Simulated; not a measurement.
# Fe2N4C2Li4F4, PBE: a self-consistent calculation at fixed positions

Program: an electronic-structure code (development build), plane waves with its own PAW datasets. The cell is a stack of two films. It was generated, and needn't be a real material.

## Input

Lengths are in Å, energies in eV and positions fractional. Keys for the starting density, mixing and convergence are left out.

```yaml
crystal:
  lattice:
    - [3.004595, -0.077229, -0.000762]
    - [0.874505, -2.829176, -0.02039]
    - [-0.004612, 0.131567, 18.410585]
  atoms:
    - { symbol: Fe, position: [0.519339, 0.68801, 0.173333] }
    - { symbol: Fe, position: [0.521103, 0.684784, 0.442431] }
    - { symbol: "N", position: [0.207419, 0.332598, 0.106401] }
    - { symbol: "N", position: [0.854176, 0.044365, 0.373972] }
    - { symbol: "N", position: [0.182417, 0.355295, 0.502767] }
    - { symbol: "N", position: [0.865105, 0.00399, 0.237859] }
    - { symbol: C, position: [0.179094, 0.339535, 0.03438] }
    - { symbol: C, position: [0.854348, 0.015654, 0.310437] }
    - { symbol: Li, position: [0.940908, 0.69875, 0.616576] }
    - { symbol: Li, position: [0.455609, 0.19023, 0.713755] }
    - { symbol: Li, position: [0.935835, 0.707939, 0.815339] }
    - { symbol: Li, position: [0.433609, 0.178289, 0.91637] }
    - { symbol: F, position: [0.425181, 0.196051, 0.613024] }
    - { symbol: F, position: [0.922084, 0.705284, 0.714467] }
    - { symbol: F, position: [0.450208, 0.166671, 0.819601] }
    - { symbol: F, position: [0.948128, 0.719693, 0.920462] }
kpoints:
  mp_grid: { grid: [6, 6, 1], shift: [0.0, 0.5, 0.5] }
magnetization:
  spin_polarized: false
scf:
  occupations: { method: fermi_dirac }
  lower_state_search: "off"
hamiltonian:
  pseudopotentials: { kind: paw }
  xc: pbe
basis:
  ecutwfc: 420
```

## Result

- Free energy: -15053.3007 eV per cell, -940.8313 eV per atom (its zero depends on the PAW datasets)
- Energy extrapolated to zero smearing: -15053.1586 eV per cell
- Valence electrons: 100
- k-points at the start of the run: 18
- Spin: not polarised

Electrons near each atom are the smooth valence density's integral over a sphere (radii in Å: Fe 1.40, N 1.02, C 1.06, Li 1.40, F 0.96). The spheres may overlap, only waves up to 11 Å⁻¹ are summed, and the values aren't ionic charges.

| Atom | Electrons |
|---|---|
| Fe 1 | 15.65 |
| Fe 2 | 15.67 |
| N 3 | 5.11 |
| N 4 | 5.43 |
| N 5 | 4.48 |
| N 6 | 5.11 |
| C 7 | 3.82 |
| C 8 | 5.12 |
| Li 9 | 4.66 |
| Li 10 | 4.91 |
| Li 11 | 4.94 |
| Li 12 | 4.75 |
| F 13 | 6.76 |
| F 14 | 6.81 |
| F 15 | 6.81 |
| F 16 | 6.76 |

Long-wave Fourier components of the smooth valence density, as its integral over the cell times exp(-iG·r), in electrons:

| h k l | d, Å | Re | Im |
|---|---|---|---|
| 0 0 1 | 18.409 | -6.12 | -5.52 |
| 0 0 2 | 9.205 | -3.95 | -0.44 |
| 0 0 3 | 6.136 | -17.2 | -6.99 |
| 0 0 4 | 4.602 | -8.64 | 23.6 |
| 0 0 5 | 3.682 | 6.83 | -3.71 |
| 0 0 6 | 3.068 | -0.76 | 7.79 |
| 1 0 0 | 2.848 | -13.6 | 1.87 |
| 1 0 1 | 2.816 | 11.5 | 4.66 |
| 1 0 -1 | 2.813 | 2.22 | -10.6 |
| 0 1 0 | 2.806 | -2.42 | 12.9 |
| 0 1 -1 | 2.780 | -10.0 | -2.77 |
| 0 1 1 | 2.768 | 8.37 | -0.58 |
| 1 0 2 | 2.724 | -9.40 | -4.29 |
| 1 0 -2 | 2.717 | 5.84 | -13.9 |

This state isn't known to be the ground state.
